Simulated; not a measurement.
# Mn2, PBE: a self-consistent calculation at fixed positions

Program: an electronic-structure code (development build), plane waves with its own PAW datasets. The cell is a known structure type with other elements put in, at an estimated volume. It was generated, and needn't be a real material.

## Input

Lengths are in Å, energies in eV and positions fractional. Keys for the starting density, mixing and convergence are left out.

```yaml
crystal:
  lattice:
    - [3.77043485, 1.88521742, 1.88521742]
    - [1.88521742, 3.77043485, 1.88521742]
    - [1.88521742, 1.88521742, 3.77043485]
  atoms:
    - { symbol: Mn, position: [0.0, 0.0, 0.0], spin: 3.23, spin_axis: [0.0, 0.0, 1.0] }
    - { symbol: Mn, position: [0.5, 0.5, 0.5], spin: 3.23, spin_axis: [0.86603, 0.0, -0.5] }
kpoints:
  mp_grid: { grid: [8, 8, 8], shift: [0.0, 0.0, 0.0] }
magnetization:
  noncollinear: true
  spin_orbit: false
scf:
  occupations: { method: fermi_dirac }
hamiltonian:
  pseudopotentials: { kind: paw }
  xc: pbe
basis:
  ecutwfc: 420
```

## Result

The moments were held by a constraint that the input above leaves out: spin_locking {"lock_directions": true}.

- Free energy: -7797.0728 eV per cell, -3898.5364 eV per atom (its zero depends on the PAW datasets)
- Energy extrapolated to zero smearing: -7797.0111 eV per cell
- Valence electrons: 30
- k-points at the start of the run: 65
- Spin: spinor wavefunctions
- Total spin moment of the cell: about (2.0, 0.0, 1.2) μB

Electrons near each atom are the smooth valence density's integral over a sphere (radii in Å: Mn 1.40). The spheres may overlap, only waves up to 11 Å⁻¹ are summed, and the values aren't ionic charges. The spin moments are the program's own, under a smooth weight round each atom that overlaps its neighbours', so an atom can show some of a neighbour's spin and they needn't add up to the total.

| Atom | Electrons | Spin moment (x, y, z), μB |
|---|---|---|
| Mn 1 | 14.57 | 0.02, 0.00, 2.16 |
| Mn 2 | 14.57 | 1.88, 0.00, -1.06 |

Long-wave Fourier components of the smooth valence density, as its integral over the cell times exp(-iG·r), in electrons:

| h k l | d, Å | Re | Im |
|---|---|---|---|
| 0 1 1 | 2.177 | 16.2 | 0.00 |
| 1 0 1 | 2.177 | 16.2 | 0.00 |
| 1 1 0 | 2.177 | 16.2 | 0.00 |
| 2 2 2 | 2.177 | 16.2 | 0.00 |
| 1 2 1 | 1.885 | 14.0 | 0.00 |
| 2 1 1 | 1.885 | 14.0 | 0.00 |
| 1 1 2 | 1.885 | 14.0 | 0.00 |
| 0 1 -1 | 1.333 | 8.51 | 0.00 |
| 1 0 -1 | 1.333 | 8.51 | 0.00 |
| 1 -1 0 | 1.333 | 8.51 | 0.00 |
| 2 3 3 | 1.333 | 8.55 | 0.00 |
| 3 3 2 | 1.333 | 8.55 | 0.00 |
| 3 2 3 | 1.333 | 8.55 | 0.00 |
| 0 2 0 | 1.137 | 5.91 | 0.00 |
